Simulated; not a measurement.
# CdSe, PBE: a self-consistent calculation at fixed positions

Program: an electronic-structure code (development build), plane waves with its own PAW datasets. The cell is a known structure type with other elements put in, at an estimated volume. It was generated, and needn't be a real material.

## Input

Lengths are in Å, energies in eV and positions fractional. Keys for the starting density, mixing and convergence are left out.

```yaml
crystal:
  lattice:
    - [0.0, 2.948727, 2.948727]
    - [2.948727, 0.0, 2.948727]
    - [2.948727, 2.948727, 0.0]
  atoms:
    - { symbol: Cd, position: [0.0, 0.0, 0.0] }
    - { symbol: Se, position: [0.25, 0.25, 0.25] }
kpoints:
  mp_grid: { grid: [5, 5, 5], shift: [0.0, 0.0, 0.0] }
magnetization:
  spin_polarized: false
scf:
  occupations: { method: methfessel_paxton, width: 0.016 }
  lower_state_search: "off"
hamiltonian:
  pseudopotentials: { kind: paw }
  xc: pbe
basis:
  ecutwfc: 420
```

## Result

- Free energy: -13724.5726 eV per cell, -6862.2863 eV per atom (its zero depends on the PAW datasets)
- Energy extrapolated to zero smearing: -13724.5726 eV per cell
- Valence electrons: 36
- k-points at the start of the run: 10
- Spin: not polarised

Electrons near each atom are the smooth valence density's integral over a sphere (radii in Å: Cd 1.40, Se 1.40). The spheres may overlap, only waves up to 11 Å⁻¹ are summed, and the values aren't ionic charges.

| Atom | Electrons |
|---|---|
| Cd 1 | 18.93 |
| Se 2 | 15.20 |

Long-wave Fourier components of the smooth valence density, as its integral over the cell times exp(-iG·r), in electrons:

| h k l | d, Å | Re | Im |
|---|---|---|---|
| 0 0 1 | 3.405 | 14.5 | -11.8 |
| 0 1 0 | 3.405 | 14.5 | -11.8 |
| 1 0 0 | 3.405 | 14.5 | -11.8 |
| 1 1 1 | 3.405 | 14.5 | 11.8 |
| 0 1 1 | 2.949 | 2.51 | 0.00 |
| 1 0 1 | 2.949 | 2.51 | 0.00 |
| 1 1 0 | 2.949 | 2.51 | 0.00 |
| 0 1 -1 | 2.085 | 17.8 | 0.00 |
| 1 0 -1 | 2.085 | 17.8 | 0.00 |
| 1 1 2 | 2.085 | 17.8 | 0.00 |
| 1 2 1 | 2.085 | 17.8 | 0.00 |
| 1 -1 0 | 2.085 | 17.8 | 0.00 |
| 2 1 1 | 2.085 | 17.8 | 0.00 |
| 0 1 2 | 1.778 | 7.86 | 6.83 |

This state isn't known to be the ground state.
